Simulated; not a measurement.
# Mo2Rh6, PBE: a self-consistent calculation at fixed positions

Program: an electronic-structure code (development build), plane waves with its own PAW datasets. The cell is strained, with displaced atoms. It was generated, and needn't be a real material.

## Input

Lengths are in Å, energies in eV and positions fractional. Keys for the starting density, mixing and convergence are left out.

```yaml
crystal:
  lattice:
    - [2.910981, 4.870349, 0.018504]
    - [-2.743899, 4.773884, -0.035775]
    - [0.043276, -0.00795, 4.452348]
  atoms:
    - { symbol: Mo, position: [0.348528, 0.333521, 0.237147] }
    - { symbol: Mo, position: [0.670352, 0.681471, 0.72694] }
    - { symbol: Rh, position: [0.817646, 0.873465, 0.236753] }
    - { symbol: Rh, position: [0.214168, 0.669348, 0.748177] }
    - { symbol: Rh, position: [0.333107, 0.810741, 0.206509] }
    - { symbol: Rh, position: [0.252205, 0.108439, 0.720523] }
    - { symbol: Rh, position: [0.821385, 0.345367, 0.234872] }
    - { symbol: Rh, position: [0.701436, 0.146867, 0.783929] }
kpoints:
  mp_grid: { grid: [4, 4, 4], shift: [0.5, 0.5, 0.5] }
magnetization:
  spin_polarized: false
scf:
  occupations: { method: fermi_dirac }
  lower_state_search: "off"
hamiltonian:
  pseudopotentials: { kind: paw }
  xc: pbe
basis:
  ecutwfc: 420
```

## Result

- Free energy: -48329.2121 eV per cell, -6041.1515 eV per atom (its zero depends on the PAW datasets)
- Energy extrapolated to zero smearing: -48329.0874 eV per cell
- Valence electrons: 130
- k-points at the start of the run: 32
- Spin: not polarised

Electrons near each atom are the smooth valence density's integral over a sphere (radii in Å: Mo 1.40, Rh 1.40). The spheres may overlap, only waves up to 11 Å⁻¹ are summed, and the values aren't ionic charges.

| Atom | Electrons |
|---|---|
| Mo 1 | 12.61 |
| Mo 2 | 12.71 |
| Rh 3 | 16.42 |
| Rh 4 | 16.47 |
| Rh 5 | 16.53 |
| Rh 6 | 16.48 |
| Rh 7 | 16.33 |
| Rh 8 | 16.48 |

Long-wave Fourier components of the smooth valence density, as its integral over the cell times exp(-iG·r), in electrons:

| h k l | d, Å | Re | Im |
|---|---|---|---|
| 1 0 0 | 4.950 | -8.07 | -0.36 |
| 1 1 0 | 4.820 | 9.24 | 1.11 |
| 0 1 0 | 4.804 | 9.73 | 4.16 |
| 0 0 1 | 4.452 | 5.66 | -0.02 |
| 1 0 1 | 3.335 | 7.71 | -2.19 |
| 0 1 -1 | 3.296 | 1.00 | -4.80 |
| 1 0 -1 | 3.286 | -10.1 | 6.40 |
| 1 1 -1 | 3.277 | 7.05 | 4.72 |
| 1 1 1 | 3.264 | 3.32 | 0.51 |
| 0 1 1 | 3.236 | 1.52 | 5.24 |
| 2 1 0 | 2.836 | -4.92 | 1.34 |
| 1 -1 0 | 2.826 | -9.25 | 1.51 |
| 1 2 0 | 2.753 | -4.95 | 6.93 |
| 2 0 0 | 2.475 | -44.9 | 13.1 |

This state isn't known to be the ground state.
